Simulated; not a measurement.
# Cd2Br4N4, PBE: a self-consistent calculation at fixed positions

Program: an electronic-structure code (development build), plane waves with its own PAW datasets. The cell is a crystal's, with a point defect. It was generated, and needn't be a real material.

## Input

Lengths are in Å, energies in eV and positions fractional. Keys for the starting density, mixing and convergence are left out.

```yaml
crystal:
  lattice:
    - [4.23901, 4.074538, 0.009185]
    - [4.157671, -3.9932, -0.044779]
    - [0.034387, -0.052133, -8.139493]
  atoms:
    - { symbol: Cd, position: [0.948341, 0.01187, 0.989879] }
    - { symbol: Cd, position: [0.03702, 0.986368, 0.52616] }
    - { symbol: Br, position: [0.267265, 0.762176, 0.987194] }
    - { symbol: "N", position: [0.256496, 0.763329, 0.505013] }
    - { symbol: "N", position: [0.723735, 0.212883, 0.98338] }
    - { symbol: "N", position: [0.782734, 0.256899, 0.488231] }
    - { symbol: Br, position: [0.175804, 0.239992, 0.297281] }
    - { symbol: Br, position: [0.261957, 0.230829, 0.74792] }
    - { symbol: "N", position: [0.750561, 0.748603, 0.223264] }
    - { symbol: Br, position: [0.787442, 0.770996, 0.755981] }
kpoints:
  mp_grid: { grid: [3, 3, 3], shift: [0.5, 0.0, 0.0] }
magnetization:
  spin_polarized: true
scf:
  occupations: { method: cold, width: 0.0691 }
hamiltonian:
  pseudopotentials: { kind: paw }
  xc: pbe
total_charge: -1
basis:
  ecutwfc: 420
```

## Result

- Free energy: -29155.0056 eV per cell, -2915.5006 eV per atom (its zero depends on the PAW datasets)
- Energy extrapolated to zero smearing: -29155.0076 eV per cell
- Valence electrons: 89
- k-points at the start of the run: 14
- Spin: collinear
- Total spin moment of the cell: about 5.0 μB

Electrons near each atom are the smooth valence density's integral over a sphere (radii in Å: Cd 1.40, Br 1.40, N 1.02). The spheres may overlap, only waves up to 11 Å⁻¹ are summed, and the values aren't ionic charges. The spin moments are the program's own, from other spheres that don't overlap.

| Atom | Electrons | Spin moment, μB |
|---|---|---|
| Cd 1 | 19.56 | 0.14 |
| Cd 2 | 19.36 | 0.07 |
| Br 3 | 6.20 | 0.08 |
| N 4 | 4.49 | 1.43 |
| N 5 | 4.64 | 1.26 |
| N 6 | 4.24 | -1.81 |
| Br 7 | 6.05 | -0.02 |
| Br 8 | 6.04 | 0.13 |
| N 9 | 4.12 | 2.37 |
| Br 10 | 6.08 | 0.10 |

Long-wave Fourier components of the smooth valence density, as its integral over the cell times exp(-iG·r), in electrons:

| h k l | d, Å | Re | Im |
|---|---|---|---|
| 0 0 1 | 8.139 | 0.88 | 6.94 |
| 1 0 0 | 5.875 | 36.5 | -0.45 |
| 0 1 0 | 5.760 | 38.2 | 0.23 |
| 1 0 -1 | 4.772 | -3.42 | 8.56 |
| 1 0 1 | 4.755 | -1.92 | 12.8 |
| 0 1 1 | 4.736 | 0.31 | 5.46 |
| 0 1 -1 | 4.668 | 2.46 | -4.35 |
| 1 1 0 | 4.198 | 30.7 | -0.04 |
| 0 0 2 | 4.069 | 30.5 | 0.07 |
| 1 -1 0 | 4.033 | 29.4 | 2.36 |
| 1 1 1 | 3.744 | -3.06 | 11.9 |
| 1 1 -1 | 3.717 | 3.45 | 5.58 |
| 1 -1 -1 | 3.633 | -3.77 | 6.57 |
| 1 -1 1 | 3.595 | 2.08 | 12.9 |

This state isn't known to be the ground state.
